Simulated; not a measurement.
# K2OsCl6, PBE: a self-consistent calculation at fixed positions

Program: an electronic-structure code (development build), plane waves with its own PAW datasets. The cell is strained, with displaced atoms. It was generated, and needn't be a real material.

## Input

Lengths are in Å, energies in eV and positions fractional. Keys for the starting density, mixing and convergence are left out.

```yaml
crystal:
  lattice:
    - [0.0024, 4.660158, 5.014344]
    - [5.051058, -0.142207, 5.15895]
    - [4.841262, 4.594969, 0.067589]
  atoms:
    - { symbol: K, position: [0.243094, 0.267128, 0.234644] }
    - { symbol: K, position: [0.745437, 0.741338, 0.783265] }
    - { symbol: Os, position: [0.049165, 0.997973, 0.932496] }
    - { symbol: Cl, position: [0.772673, 0.261889, 0.249073] }
    - { symbol: Cl, position: [0.241626, 0.74277, 0.275732] }
    - { symbol: Cl, position: [0.257305, 0.763955, 0.710333] }
    - { symbol: Cl, position: [0.782254, 0.212565, 0.789437] }
    - { symbol: Cl, position: [0.258845, 0.252069, 0.773316] }
    - { symbol: Cl, position: [0.743289, 0.760477, 0.213257] }
kpoints:
  mp_grid: { grid: [3, 3, 3], shift: [0.0, 0.5, 0.0] }
magnetization:
  spin_polarized: false
scf:
  occupations: { method: fermi_dirac }
  lower_state_search: "off"
hamiltonian:
  pseudopotentials: { kind: paw }
  xc: pbe
basis:
  ecutwfc: 420
```

## Result

- Free energy: -20944.6445 eV per cell, -2327.1827 eV per atom (its zero depends on the PAW datasets)
- Energy extrapolated to zero smearing: -20944.5090 eV per cell
- Valence electrons: 76
- k-points at the start of the run: 14
- Spin: not polarised

Electrons near each atom are the smooth valence density's integral over a sphere (radii in Å: K 1.40, Os 1.40, Cl 1.28). The spheres may overlap, only waves up to 11 Å⁻¹ are summed, and the values aren't ionic charges.

| Atom | Electrons |
|---|---|
| K 1 | 7.80 |
| K 2 | 7.81 |
| Os 3 | 14.98 |
| Cl 4 | 6.14 |
| Cl 5 | 6.15 |
| Cl 6 | 6.27 |
| Cl 7 | 6.59 |
| Cl 8 | 6.20 |
| Cl 9 | 6.16 |

Long-wave Fourier components of the smooth valence density, as the integral over the cell of the density times exp(-iG·r), in electrons:

| h k l | d, Å | Re | Im |
|---|---|---|---|
| 0 1 0 | 5.838 | 13.7 | 0.40 |
| 1 0 0 | 5.623 | 14.2 | -4.08 |
| 1 1 1 | 5.609 | 8.50 | 1.51 |
| 0 0 1 | 5.517 | 15.4 | 4.76 |
| 1 1 0 | 5.049 | 8.92 | -4.55 |
| 0 1 1 | 4.938 | 8.40 | 5.37 |
| 1 0 1 | 4.695 | 9.77 | 5.29 |
| 1 2 1 | 3.607 | 13.4 | 2.18 |
| 1 -1 0 | 3.477 | 13.0 | -0.42 |
| 0 1 -1 | 3.463 | 12.4 | -7.60 |
| 1 0 -1 | 3.459 | 10.4 | -2.51 |
| 2 1 1 | 3.414 | 13.1 | -1.27 |
| 1 1 2 | 3.333 | 11.1 | 6.54 |
| 1 2 0 | 3.079 | 10.5 | -2.47 |

This state isn't known to be the ground state.
